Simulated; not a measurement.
# Co2Sb2S2, a composed functional: a self-consistent calculation at fixed positions

Program: an electronic-structure code (development build), plane waves with its own PAW datasets. The cell is strained, with displaced atoms. It was generated, and needn't be a real material.

## Input

Lengths are in Å, energies in eV and positions fractional. Keys for the starting density, mixing and convergence are left out.

```yaml
crystal:
  lattice:
    - [5.124266, 0.078051, -0.115342]
    - [0.093731, 5.68929, -0.03919]
    - [-0.0854, -0.024162, 3.523369]
  atoms:
    - { symbol: Co, position: [0.250329, 0.990038, 0.962783] }
    - { symbol: Co, position: [0.746076, 0.497323, 0.490181] }
    - { symbol: Sb, position: [0.031136, 0.399239, 0.987223] }
    - { symbol: Sb, position: [0.959208, 0.832269, 0.585634] }
    - { symbol: S, position: [0.431, 0.598457, 0.015727] }
    - { symbol: S, position: [0.584364, 0.141121, 0.521165] }
kpoints:
  mp_grid: { grid: [4, 3, 5], shift: [0.5, 0.0, 0.5] }
magnetization:
  spin_polarized: false
scf:
  occupations: { method: fermi_dirac, width: 0.0108 }
  lower_state_search: "off"
hamiltonian:
  pseudopotentials: { kind: paw }
  xc: { exchange: { slater: 0.45, pbe: 0.55 }, correlation: pbesol }
basis:
  ecutwfc: 420
```

## Result

- Free energy: -24746.4417 eV per cell, -4124.4070 eV per atom (its zero depends on the PAW datasets)
- Energy extrapolated to zero smearing: -24746.4410 eV per cell
- Valence electrons: 76
- k-points at the start of the run: 30
- Spin: not polarised

Electrons near each atom are the smooth valence density's integral over a sphere (radii in Å: Co 1.39, Sb 1.40, S 1.32). The spheres may overlap, only waves up to 11 Å⁻¹ are summed, and the values aren't ionic charges.

| Atom | Electrons |
|---|---|
| Co 1 | 16.94 |
| Co 2 | 17.53 |
| Sb 3 | 13.45 |
| Sb 4 | 13.52 |
| S 5 | 5.42 |
| S 6 | 5.32 |

Long-wave Fourier components of the smooth valence density, as its integral over the cell times exp(-iG·r), in electrons:

| h k l | d, Å | Re | Im |
|---|---|---|---|
| 0 1 0 | 5.687 | -4.75 | 3.24 |
| 1 0 0 | 5.118 | 15.3 | 1.12 |
| 1 1 0 | 3.865 | -2.41 | -19.5 |
| 1 -1 0 | 3.747 | -2.10 | -25.8 |
| 0 0 1 | 3.520 | 0.99 | 8.35 |
| 0 1 -1 | 3.010 | 13.6 | -13.3 |
| 0 1 1 | 2.976 | 7.07 | -1.62 |
| 1 0 -1 | 2.965 | -1.02 | -35.7 |
| 0 2 0 | 2.843 | 22.9 | 12.7 |
| 1 0 1 | 2.840 | 3.85 | -25.0 |
| 1 1 -1 | 2.661 | -4.36 | -12.3 |
| 1 -1 -1 | 2.599 | -12.6 | 11.3 |
| 2 0 0 | 2.559 | -7.08 | 0.13 |
| 1 1 1 | 2.548 | -7.93 | -10.8 |

This state isn't known to be the ground state.
